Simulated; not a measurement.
# Sn4Yb4Lu4, r2SCAN: a self-consistent calculation at fixed positions

Program: an electronic-structure code (development build), plane waves with its own PAW datasets. The cell is a known structure type with other elements put in, at an estimated volume. It was generated, and needn't be a real material.

## Input

Lengths are in Å, energies in eV and positions fractional. Keys for the starting density, mixing and convergence are left out.

```yaml
crystal:
  lattice:
    - [7.407851, 0.0, 0.0]
    - [0.0, 4.636505, 0.0]
    - [0.0, 0.0, 8.240355]
  atoms:
    - { symbol: Sn, position: [0.788, 0.25, 0.607] }
    - { symbol: Sn, position: [0.712, 0.75, 0.107] }
    - { symbol: Sn, position: [0.288, 0.25, 0.893] }
    - { symbol: Sn, position: [0.212, 0.75, 0.393] }
    - { symbol: Yb, position: [0.155, 0.25, 0.561] }
    - { symbol: Yb, position: [0.345, 0.75, 0.061] }
    - { symbol: Yb, position: [0.655, 0.25, 0.939] }
    - { symbol: Yb, position: [0.845, 0.75, 0.439] }
    - { symbol: Lu, position: [0.506, 0.25, 0.301] }
    - { symbol: Lu, position: [0.994, 0.75, 0.801] }
    - { symbol: Lu, position: [0.006, 0.25, 0.199] }
    - { symbol: Lu, position: [0.494, 0.75, 0.699] }
kpoints:
  mp_grid: { grid: [3, 4, 3], shift: [0.0, 0.0, 0.5] }
magnetization:
  spin_polarized: false
scf:
  occupations: { method: fermi_dirac }
  lower_state_search: standard
hamiltonian:
  pseudopotentials: { kind: paw }
  xc: r2scan
basis:
  ecutwfc: 500
```

## Result

- Free energy: -138354.8609 eV per cell, -11529.5717 eV per atom (its zero depends on the PAW datasets)
- Energy extrapolated to zero smearing: -138354.6434 eV per cell
- Valence electrons: 252
- k-points at the start of the run: 12
- Spin: not polarised

Electrons near each atom are the smooth valence density's integral over a sphere (radii in Å: Sn 1.40, Yb 1.40, Lu 1.40). The spheres may overlap, only waves up to 11 Å⁻¹ are summed, and the values aren't ionic charges.

| Atom | Electrons |
|---|---|
| Sn 1 | 12.70 |
| Sn 2 | 12.70 |
| Sn 3 | 12.70 |
| Sn 4 | 12.70 |
| Yb 5 | 22.41 |
| Yb 6 | 22.41 |
| Yb 7 | 22.41 |
| Yb 8 | 22.41 |
| Lu 9 | 22.85 |
| Lu 10 | 22.85 |
| Lu 11 | 22.85 |
| Lu 12 | 22.85 |

Long-wave Fourier components of the smooth valence density, as its integral over the cell times exp(-iG·r), in electrons:

| h k l | d, Å | Re | Im |
|---|---|---|---|
| 1 0 1 | 5.509 | -25.1 | 0.00 |
| 1 0 -1 | 5.509 | -25.1 | 0.00 |
| 0 0 2 | 4.120 | 0.69 | 0.00 |
| 0 1 1 | 4.041 | -21.4 | 0.00 |
| 0 1 -1 | 4.041 | 21.4 | 0.00 |
| 2 0 0 | 3.704 | 14.9 | 0.00 |
| 1 0 2 | 3.601 | -7.21 | 0.00 |
| 1 0 -2 | 3.601 | 7.21 | 0.00 |
| 1 1 1 | 3.547 | 25.7 | 0.00 |
| 1 1 -1 | 3.547 | 25.7 | 0.00 |
| 1 -1 1 | 3.547 | -25.7 | 0.00 |
| 1 -1 -1 | 3.547 | -25.7 | 0.00 |
| 2 0 1 | 3.378 | 8.82 | 0.00 |
| 2 0 -1 | 3.378 | -8.82 | 0.00 |

This state isn't known to be the ground state.
